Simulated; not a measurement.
# BCr, a composed functional: a self-consistent calculation at fixed positions

Program: an electronic-structure code (development build), plane waves with its own PAW datasets. The cell is a known structure type with other elements put in, at an estimated volume. It was generated, and needn't be a real material.

## Input

Lengths are in Å, energies in eV and positions fractional. Keys for the starting density, mixing and convergence are left out.

```yaml
crystal:
  lattice:
    - [0.0, 1.95211849, 1.95211849]
    - [1.95211849, 0.0, 1.95211849]
    - [1.95211849, 1.95211849, 0.0]
  atoms:
    - { symbol: B, position: [0.0, 0.0, 0.0], spin: 0.0 }
    - { symbol: Cr, position: [0.25, 0.25, 0.25], spin: 3.0 }
kpoints:
  mp_grid: { grid: [8, 8, 8], shift: [0, 0, 0] }
magnetization:
  spin_polarized: true
scf:
  occupations: { method: fermi_dirac }
hamiltonian:
  pseudopotentials: { kind: paw }
  xc: { preset: r2scan0, exx: 0.338 }
basis:
  ecutwfc: 500
```

## Result

- Free energy: -3530.1981 eV per cell, -1765.0990 eV per atom (its zero depends on the PAW datasets)
- Energy extrapolated to zero smearing: -3530.1971 eV per cell
- Valence electrons: 17
- k-points at the start of the run: 29
- Spin: collinear
- Total spin moment of the cell: about 1.0 μB

Electrons near each atom are the smooth valence density's integral over a sphere (radii in Å: B 1.15, Cr 1.40). The spheres may overlap, only waves up to 11 Å⁻¹ are summed, and the values aren't ionic charges. The spin moments are the program's own, from other spheres that don't overlap.

| Atom | Electrons | Spin moment, μB |
|---|---|---|
| B 1 | 5.04 | -0.05 |
| Cr 2 | 15.69 | 0.78 |

Long-wave Fourier components of the smooth valence density, as its integral over the cell times exp(-iG·r), in electrons:

| h k l | d, Å | Re | Im |
|---|---|---|---|
| 0 0 1 | 2.254 | 0.91 | -7.51 |
| 0 1 0 | 2.254 | 0.91 | -7.51 |
| 1 0 0 | 2.254 | 0.91 | -7.51 |
| 1 1 1 | 2.254 | 0.91 | 7.51 |
| 0 1 1 | 1.952 | -5.94 | 0.00 |
| 1 0 1 | 1.952 | -5.81 | 0.00 |
| 1 1 0 | 1.952 | -5.81 | 0.00 |
| 0 1 -1 | 1.380 | 3.82 | 0.00 |
| 1 0 -1 | 1.380 | 3.95 | 0.00 |
| 1 1 2 | 1.380 | 3.95 | 0.00 |
| 1 2 1 | 1.380 | 3.95 | 0.00 |
| 1 -1 0 | 1.380 | 3.95 | 0.00 |
| 2 1 1 | 1.380 | 3.82 | 0.00 |
| 0 1 2 | 1.177 | -0.11 | 2.69 |

This state isn't known to be the ground state.
